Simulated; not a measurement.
# N2CaC, PBE: a self-consistent calculation at fixed positions

Program: an electronic-structure code (development build), plane waves with its own PAW datasets. The cell matches entry 4124626 of the Crystallography Open Database, at 1.023 times its volume per atom.

## Input

Lengths are in Å, energies in eV and positions fractional. Keys for the starting density, mixing and convergence are left out.

```yaml
crystal:
  lattice:
    - [1.268176, -3.491857, 0.0]
    - [0.0, 1.976217, -3.145782]
    - [4.173256, 3.491857, 0.0]
  atoms:
    - { symbol: "N", position: [0.422, 0.578, 0.266] }
    - { symbol: "N", position: [0.578, 0.422, 0.734] }
    - { symbol: Ca, position: [0.0, 0.0, 0.0] }
    - { symbol: C, position: [0.5, 0.5, 0.5] }
kpoints:
  mp_grid: { grid: [6, 6, 4], shift: [0.0, 0.0, 0.5] }
magnetization:
  spin_polarized: false
scf:
  occupations: { method: fermi_dirac }
  lower_state_search: "off"
hamiltonian:
  pseudopotentials: { kind: paw }
  xc: pbe
basis:
  ecutwfc: 420
```

## Result

- Free energy: -2838.8986 eV per cell, -709.7246 eV per atom (its zero depends on the PAW datasets)
- Energy extrapolated to zero smearing: -2838.8986 eV per cell
- Valence electrons: 24
- k-points at the start of the run: 42
- Spin: not polarised

Electrons near each atom are the smooth valence density's integral over a sphere (radii in Å: N 1.02, Ca 1.40, C 1.06). The spheres may overlap, only waves up to 11 Å⁻¹ are summed, and the values aren't ionic charges.

| Atom | Electrons |
|---|---|
| N 1 | 5.48 |
| N 2 | 5.48 |
| Ca 3 | 8.45 |
| C 4 | 5.69 |

Long-wave Fourier components of the smooth valence density, as its integral over the cell times exp(-iG·r), in electrons:

| h k l | d, Å | Re | Im |
|---|---|---|---|
| 0 0 1 | 5.001 | 3.73 | 0.00 |
| 0 1 0 | 3.146 | -2.88 | 0.00 |
| 1 0 0 | 3.146 | -2.88 | 0.00 |
| 1 -1 -1 | 3.146 | -2.88 | 0.00 |
| 0 1 1 | 2.957 | 11.5 | 0.00 |
| 1 0 -1 | 2.957 | 11.5 | 0.00 |
| 1 -1 0 | 2.957 | 11.5 | 0.00 |
| 0 0 2 | 2.500 | 0.63 | 0.00 |
| 0 1 -1 | 2.442 | 4.12 | 0.00 |
| 1 -1 -2 | 2.442 | 4.12 | 0.00 |
| 1 0 1 | 2.442 | 4.12 | 0.00 |
| 0 1 2 | 2.194 | 6.57 | 0.00 |
| 1 0 -2 | 2.194 | 6.57 | 0.00 |
| 1 -1 1 | 2.194 | 6.57 | 0.00 |

This state isn't known to be the ground state.
